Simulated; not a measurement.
# AlAs, r2SCAN +U: a self-consistent calculation at fixed positions

Program: an electronic-structure code (development build), plane waves with its own PAW datasets. The cell matches entry 1540257 of the Crystallography Open Database, at 1.031 times its volume per atom.

## Input

Lengths are in Å, energies in eV and positions fractional. Keys for the starting density, mixing and convergence are left out.

```yaml
crystal:
  lattice:
    - [0.0, 2.859423, 2.859423]
    - [2.859423, 0.0, 2.859423]
    - [2.859423, 2.859423, 0.0]
  atoms:
    - { symbol: Al, position: [0.0, 0.0, 0.0] }
    - { symbol: As, position: [0.25, 0.25, 0.25] }
kpoints:
  mp_grid: { grid: [5, 5, 5], shift: [0.0, 0.0, 0.0] }
magnetization:
  spin_polarized: false
scf:
  occupations: { method: fermi_dirac, width: 0.0555 }
  lower_state_search: "off"
hamiltonian:
  pseudopotentials: { kind: paw }
  xc: r2scan
  hubbard:
    projectors: all-electron-ortho-atomic
    sites: [{ species: As, l: p, u_eff: 4.12 }]
basis:
  ecutwfc: 500
```

## Result

- Free energy: -5403.4529 eV per cell, -2701.7264 eV per atom (its zero depends on the PAW datasets)
- Energy extrapolated to zero smearing: -5403.4529 eV per cell
- Valence electrons: 18
- k-points at the start of the run: 10
- Spin: not polarised

Electrons near each atom are the smooth valence density's integral over a sphere (radii in Å: Al 1.40, As 1.40). The spheres may overlap, only waves up to 11 Å⁻¹ are summed, and the values aren't ionic charges.

| Atom | Electrons |
|---|---|
| Al 1 | 2.05 |
| As 2 | 14.41 |

Eigenvalues of the Hubbard occupation matrices (for one spin):

- As 2 4p: 0.68 0.68 0.68

Long-wave Fourier components of the smooth valence density, as its integral over the cell times exp(-iG·r), in electrons:

| h k l | d, Å | Re | Im |
|---|---|---|---|
| 0 0 1 | 3.302 | 0.62 | -10.8 |
| 0 1 0 | 3.302 | 0.62 | -10.8 |
| 1 0 0 | 3.302 | 0.62 | -10.8 |
| 1 1 1 | 3.302 | 0.62 | 10.8 |
| 0 1 1 | 2.859 | -9.45 | 0.00 |
| 1 0 1 | 2.859 | -9.45 | 0.00 |
| 1 1 0 | 2.859 | -9.45 | 0.00 |
| 0 1 -1 | 2.022 | 7.08 | 0.00 |
| 1 0 -1 | 2.022 | 7.08 | 0.00 |
| 1 1 2 | 2.022 | 7.08 | 0.00 |
| 1 2 1 | 2.022 | 7.08 | 0.00 |
| 1 -1 0 | 2.022 | 7.08 | 0.00 |
| 2 1 1 | 2.022 | 7.08 | 0.00 |
| 0 1 2 | 1.724 | -0.19 | 5.95 |

This state isn't known to be the ground state.
